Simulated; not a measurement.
# Ba2WO5FFe, PBE: a self-consistent calculation at fixed positions

Program: an electronic-structure code (development build), plane waves with its own PAW datasets. The cell is a crystal's, with a point defect. It was generated, and needn't be a real material.

## Input

Lengths are in Å, energies in eV and positions fractional. Keys for the starting density, mixing and convergence are left out.

```yaml
crystal:
  lattice:
    - [0.047579, 4.237082, 4.2116]
    - [4.066646, 0.198572, 4.060608]
    - [4.204125, 4.223567, 0.061094]
  atoms:
    - { symbol: Ba, position: [0.251023, 0.253899, 0.246177] }
    - { symbol: Ba, position: [0.751488, 0.754287, 0.750312] }
    - { symbol: W, position: [0.998498, 0.997112, 0.004564] }
    - { symbol: O, position: [0.769666, 0.227054, 0.230406] }
    - { symbol: O, position: [0.230422, 0.765696, 0.234135] }
    - { symbol: F, position: [0.235945, 0.767379, 0.770987] }
    - { symbol: O, position: [0.765275, 0.228154, 0.770974] }
    - { symbol: O, position: [0.229499, 0.23618, 0.764503] }
    - { symbol: O, position: [0.77323, 0.768856, 0.221996] }
    - { symbol: Fe, position: [0.506031, 0.497996, 0.506095] }
kpoints:
  mp_grid: { grid: [4, 4, 4], shift: [0.5, 0.5, 0.5] }
magnetization:
  spin_polarized: false
scf:
  occupations: { method: cold, width: 0.0931 }
  lower_state_search: "off"
hamiltonian:
  pseudopotentials: { kind: paw }
  xc: pbe
total_charge: 1
basis:
  ecutwfc: 420
```

## Result

- Free energy: -30428.3643 eV per cell, -3042.8364 eV per atom (its zero depends on the PAW datasets)
- Energy extrapolated to zero smearing: -30428.3662 eV per cell
- Valence electrons: 86
- k-points at the start of the run: 32
- Spin: not polarised

Electrons near each atom are the smooth valence density's integral over a sphere (radii in Å: Ba 1.40, W 1.40, O 0.95, F 0.96, Fe 1.40). The spheres may overlap, only waves up to 11 Å⁻¹ are summed, and the values aren't ionic charges.

| Atom | Electrons |
|---|---|
| Ba 1 | 7.33 |
| Ba 2 | 7.34 |
| W 3 | 13.63 |
| O 4 | 5.70 |
| O 5 | 5.68 |
| F 6 | 6.79 |
| O 7 | 5.68 |
| O 8 | 5.67 |
| O 9 | 5.72 |
| Fe 10 | 15.13 |

Long-wave Fourier components of the smooth valence density, as its integral over the cell times exp(-iG·r), in electrons:

| h k l | d, Å | Re | Im |
|---|---|---|---|
| 1 1 1 | 4.868 | 0.57 | 1.69 |
| 1 0 0 | 4.795 | 0.57 | -0.23 |
| 0 0 1 | 4.774 | 0.99 | 1.11 |
| 0 1 0 | 4.565 | 0.36 | 0.84 |
| 1 0 1 | 4.124 | 23.0 | -1.10 |
| 0 1 1 | 4.108 | 21.6 | 0.11 |
| 1 1 0 | 4.101 | 23.1 | 0.86 |
| 2 1 1 | 2.987 | 17.5 | -1.91 |
| 1 1 2 | 2.979 | 15.7 | -0.60 |
| 1 0 -1 | 2.937 | 15.5 | 0.78 |
| 1 2 1 | 2.868 | 15.0 | -0.34 |
| 1 -1 0 | 2.846 | 14.7 | -0.27 |
| 0 1 -1 | 2.835 | 16.5 | 1.06 |
| 2 1 2 | 2.548 | -4.42 | 2.23 |

This state isn't known to be the ground state.
